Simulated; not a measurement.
# SrTi2O6, a composed functional: a self-consistent calculation at fixed positions

Program: an electronic-structure code (development build), plane waves with its own PAW datasets. The cell is a known structure type with other elements put in, then strained and with its atoms displaced. It was generated, and needn't be a real material.

## Input

Lengths are in Å, energies in eV and positions fractional. Keys for the starting density, mixing and convergence are left out.

```yaml
crystal:
  lattice:
    - [2.519389, 4.214344, 0.018864]
    - [-2.629218, 4.277753, 0.01139]
    - [0.007203, 0.016835, 4.809505]
  atoms:
    - { symbol: Sr, position: [0.997842, 0.021012, 0.034853] }
    - { symbol: Ti, position: [0.337649, 0.327527, 0.487179] }
    - { symbol: Ti, position: [0.675685, 0.657464, 0.460419] }
    - { symbol: O, position: [0.620808, 0.385253, 0.252224] }
    - { symbol: O, position: [0.990057, 0.636492, 0.258069] }
    - { symbol: O, position: [0.421008, 0.967799, 0.26353] }
    - { symbol: O, position: [0.999239, 0.390738, 0.758531] }
    - { symbol: O, position: [0.464989, 0.561635, 0.725663] }
    - { symbol: O, position: [0.643763, 0.998091, 0.701281] }
kpoints:
  mp_grid: { grid: [4, 4, 4], shift: [0.5, 0.5, 0.5] }
magnetization:
  spin_polarized: false
scf:
  occupations: { method: gaussian, width: 0.0143 }
  lower_state_search: "off"
hamiltonian:
  pseudopotentials: { kind: paw }
  xc: { exchange: { b88: 0.26, rpbe: 0.74 }, correlation: pbesol }
basis:
  ecutwfc: 420
```

## Result

- Free energy: -12002.9474 eV per cell, -1333.6608 eV per atom (its zero depends on the PAW datasets)
- Energy extrapolated to zero smearing: -12002.9466 eV per cell
- Valence electrons: 70
- k-points at the start of the run: 32
- Spin: not polarised

Electrons near each atom are the smooth valence density's integral over a sphere (radii in Å: Sr 1.40, Ti 1.40, O 0.95). The spheres may overlap, only waves up to 11 Å⁻¹ are summed, and the values aren't ionic charges.

| Atom | Electrons |
|---|---|
| Sr 1 | 8.39 |
| Ti 2 | 11.99 |
| Ti 3 | 13.17 |
| O 4 | 5.79 |
| O 5 | 5.77 |
| O 6 | 5.79 |
| O 7 | 5.58 |
| O 8 | 5.65 |
| O 9 | 5.62 |

Long-wave Fourier components of the smooth valence density, as its integral over the cell times exp(-iG·r), in electrons:

| h k l | d, Å | Re | Im |
|---|---|---|---|
| 0 0 1 | 4.809 | -14.5 | -4.96 |
| 0 1 0 | 4.452 | -8.59 | -0.99 |
| 1 0 0 | 4.353 | -8.53 | 5.00 |
| 1 1 0 | 4.245 | -7.18 | -0.78 |
| 0 1 1 | 3.269 | 15.0 | -2.01 |
| 0 1 -1 | 3.265 | 8.03 | 0.37 |
| 1 0 1 | 3.237 | 14.2 | -0.63 |
| 1 0 -1 | 3.217 | 14.3 | -1.24 |
| 1 1 1 | 3.194 | 12.0 | -1.30 |
| 1 1 -1 | 3.171 | 13.5 | -2.20 |
| 1 -1 0 | 2.574 | 8.23 | -1.02 |
| 1 2 0 | 2.507 | 5.06 | -0.94 |
| 2 1 0 | 2.454 | 3.85 | 1.75 |
| 0 0 2 | 2.405 | -7.34 | 0.63 |

This state isn't known to be the ground state.
